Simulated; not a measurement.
# Sn2Ta5As, r2SCAN: a self-consistent calculation at fixed positions

Program: an electronic-structure code (development build), plane waves with its own PAW datasets. The cell is a crystal's, with a point defect. It was generated, and needn't be a real material.

## Input

Lengths are in Å, energies in eV and positions fractional. Keys for the starting density, mixing and convergence are left out.

```yaml
crystal:
  lattice:
    - [5.37142, 0.011407, 0.002349]
    - [0.011407, 5.370093, -0.009347]
    - [0.002349, -0.009347, 5.387103]
  atoms:
    - { symbol: Sn, position: [0.000664, 0.970537, 0.984311] }
    - { symbol: Sn, position: [0.494108, 0.502369, 0.497568] }
    - { symbol: Ta, position: [0.257795, 0.934852, 0.528313] }
    - { symbol: As, position: [0.53371, 0.750142, 0.001318] }
    - { symbol: Ta, position: [0.752283, 0.942618, 0.484963] }
    - { symbol: Ta, position: [0.481682, 0.307148, 0.95632] }
    - { symbol: Ta, position: [0.99656, 0.477847, 0.774051] }
    - { symbol: Ta, position: [0.039649, 0.485099, 0.265456] }
kpoints:
  mp_grid: { grid: [4, 4, 4], shift: [0.0, 0.5, 0.5] }
magnetization:
  spin_polarized: false
scf:
  occupations: { method: fermi_dirac }
  lower_state_search: "off"
hamiltonian:
  pseudopotentials: { kind: paw }
  xc: r2scan
basis:
  ecutwfc: 500
```

## Result

- Free energy: -66660.4469 eV per cell, -8332.5559 eV per atom (its zero depends on the PAW datasets)
- Energy extrapolated to zero smearing: -66660.3538 eV per cell
- Valence electrons: 108
- k-points at the start of the run: 32
- Spin: not polarised

Electrons near each atom are the smooth valence density's integral over a sphere (radii in Å: Sn 1.40, Ta 1.40, As 1.40). The spheres may overlap, only waves up to 11 Å⁻¹ are summed, and the values aren't ionic charges.

| Atom | Electrons |
|---|---|
| Sn 1 | 12.49 |
| Sn 2 | 12.68 |
| Ta 3 | 11.28 |
| As 4 | 14.22 |
| Ta 5 | 11.21 |
| Ta 6 | 11.22 |
| Ta 7 | 11.27 |
| Ta 8 | 11.23 |

Long-wave Fourier components of the smooth valence density, as its integral over the cell times exp(-iG·r), in electrons:

| h k l | d, Å | Re | Im |
|---|---|---|---|
| 0 0 1 | 5.387 | 2.94 | 4.48 |
| 1 0 0 | 5.371 | -2.94 | -1.29 |
| 0 1 0 | 5.370 | -5.30 | 11.0 |
| 0 1 -1 | 3.810 | -1.48 | -1.81 |
| 1 1 0 | 3.806 | 2.61 | -1.13 |
| 1 0 1 | 3.805 | 1.35 | 0.96 |
| 1 0 -1 | 3.802 | 0.72 | 2.85 |
| 0 1 1 | 3.797 | 2.78 | 0.25 |
| 1 -1 0 | 3.790 | 8.80 | 6.57 |
| 1 1 -1 | 3.111 | -3.04 | -4.58 |
| 1 1 1 | 3.106 | 0.70 | -0.89 |
| 1 -1 1 | 3.104 | 10.2 | 2.27 |
| 1 -1 -1 | 3.095 | -0.01 | 1.44 |
| 0 0 2 | 2.693 | 29.0 | 6.37 |

This state isn't known to be the ground state.
